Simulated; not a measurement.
# In2AuGe4, PBEsol: a self-consistent calculation at fixed positions

Program: an electronic-structure code (development build), plane waves with its own PAW datasets. The cell is a known structure type with other elements put in, at an estimated volume. It was generated, and needn't be a real material.

## Input

Lengths are in Å, energies in eV and positions fractional. Keys for the starting density, mixing and convergence are left out.

```yaml
crystal:
  lattice:
    - [0.0, 5.365433, 0.0]
    - [5.365433, 0.0, 0.0]
    - [2.682717, 2.682717, -5.364566]
  atoms:
    - { symbol: In, position: [0.75, 0.25, 0.5] }
    - { symbol: Au, position: [0.0, 0.0, 0.0] }
    - { symbol: Ge, position: [0.365, 0.405, 0.73] }
    - { symbol: Ge, position: [0.595, 0.095, 0.27] }
    - { symbol: Ge, position: [0.905, 0.865, 0.73] }
    - { symbol: Ge, position: [0.135, 0.635, 0.27] }
    - { symbol: In, position: [0.5, 0.5, 0.0] }
kpoints:
  mp_grid: { grid: [4, 4, 4], shift: [0.0, 0.0, 0.5] }
magnetization:
  spin_polarized: false
scf:
  occupations: { method: gaussian, width: 0.0655 }
  lower_state_search: "off"
hamiltonian:
  pseudopotentials: { kind: paw }
  xc: pbesol
basis:
  ecutwfc: 420
```

## Result

- Free energy: -41066.0234 eV per cell, -5866.5748 eV per atom (its zero depends on the PAW datasets)
- Energy extrapolated to zero smearing: -41066.0197 eV per cell
- Valence electrons: 101
- k-points at the start of the run: 12
- Spin: not polarised

Electrons near each atom are the smooth valence density's integral over a sphere (radii in Å: In 1.40, Au 1.40, Ge 1.40). The spheres may overlap, only waves up to 11 Å⁻¹ are summed, and the values aren't ionic charges.

| Atom | Electrons |
|---|---|
| In 1 | 12.03 |
| Au 2 | 18.13 |
| Ge 3 | 13.13 |
| Ge 4 | 13.13 |
| Ge 5 | 13.13 |
| Ge 6 | 13.13 |
| In 7 | 11.98 |

Long-wave Fourier components of the smooth valence density, as its integral over the cell times exp(-iG·r), in electrons:

| h k l | d, Å | Re | Im |
|---|---|---|---|
| 0 0 1 | 5.365 | 9.99 | 0.00 |
| 0 1 1 | 4.799 | 5.29 | 5.76 |
| 1 0 1 | 4.799 | 5.29 | -5.76 |
| 0 1 0 | 4.799 | 5.29 | -5.76 |
| 1 0 0 | 4.799 | 5.29 | 5.76 |
| 1 1 1 | 3.794 | 13.1 | 0.00 |
| 1 -1 0 | 3.794 | 13.1 | 0.00 |
| 1 1 2 | 3.098 | 27.5 | -38.3 |
| 1 -1 1 | 3.098 | 27.5 | 38.3 |
| 1 -1 -1 | 3.098 | 27.5 | -38.3 |
| 1 1 0 | 3.098 | 27.5 | 38.3 |
| 0 1 2 | 2.976 | 4.06 | -10.2 |
| 1 0 2 | 2.976 | 4.06 | 10.2 |
| 0 1 -1 | 2.976 | 4.06 | 10.2 |

This state isn't known to be the ground state.
